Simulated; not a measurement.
# Ba2P2Ag2, BLYP: a self-consistent calculation at fixed positions

Program: an electronic-structure code (development build), plane waves with its own PAW datasets. The cell is a slab in vacuum. It was generated, and needn't be a real material.

## Input

Lengths are in Å, energies in eV and positions fractional. Keys for the starting density, mixing and convergence are left out.

```yaml
crystal:
  lattice:
    - [9.258434, 0.0, 0.0]
    - [-0.299698, -4.346272, 0.0]
    - [0.0, 0.0, 19.5792165]
  atoms:
    - { symbol: Ba, position: [0.995418, 0.407376, 0.56473928] }
    - { symbol: Ba, position: [0.488194, 0.411102, 0.56586618] }
    - { symbol: P, position: [0.25816, 0.406999, 0.43413382] }
    - { symbol: P, position: [0.739194, 0.90275, 0.50103091] }
    - { symbol: Ag, position: [0.747267, 0.40924, 0.43513829] }
    - { symbol: Ag, position: [0.244387, 0.922361, 0.4984126] }
kpoints:
  mp_grid: { grid: [2, 4, 1], shift: [0.5, 0.5, 0.0] }
magnetization:
  spin_polarized: false
scf:
  occupations: { method: gaussian, width: 0.1211 }
  lower_state_search: "off"
hamiltonian:
  pseudopotentials: { kind: paw }
  xc: blyp
efield:
  axis: 3
  dipole_correction: true
basis:
  ecutwfc: 420
```

## Result

- Free energy: -28668.2224 eV per cell, -4778.0371 eV per atom (its zero depends on the PAW datasets)
- Energy extrapolated to zero smearing: -28668.2065 eV per cell
- Valence electrons: 68
- k-points at the start of the run: 4
- Spin: not polarised

Electrons near each atom are the smooth valence density's integral over a sphere (radii in Å: Ba 1.40, P 1.39, Ag 1.40). The spheres may overlap, only waves up to 11 Å⁻¹ are summed, and the values aren't ionic charges.

| Atom | Electrons |
|---|---|
| Ba 1 | 7.33 |
| Ba 2 | 7.34 |
| P 3 | 4.19 |
| P 4 | 4.34 |
| Ag 5 | 17.98 |
| Ag 6 | 18.12 |

Long-wave Fourier components of the smooth valence density, as its integral over the cell times exp(-iG·r), in electrons:

| h k l | d, Å | Re | Im |
|---|---|---|---|
| 0 0 1 | 19.579 | -63.2 | -2.04 |
| 0 0 2 | 9.790 | 50.6 | 4.24 |
| 1 0 0 | 9.236 | -0.21 | -0.42 |
| 1 0 1 | 8.354 | 5.30 | 1.58 |
| 1 0 -1 | 8.354 | -5.02 | 1.28 |
| 1 0 2 | 6.718 | -9.26 | -4.57 |
| 1 0 -2 | 6.718 | 9.37 | -4.00 |
| 0 0 3 | 6.526 | -34.0 | -6.17 |
| 1 0 3 | 5.330 | 11.4 | 8.78 |
| 1 0 -3 | 5.330 | -12.0 | 8.01 |
| 0 0 4 | 4.895 | 17.8 | 7.21 |
| 2 0 0 | 4.618 | -26.4 | -0.58 |
| 2 0 1 | 4.495 | 25.1 | 12.6 |
| 2 0 -1 | 4.495 | 26.2 | -11.3 |

This state isn't known to be the ground state.
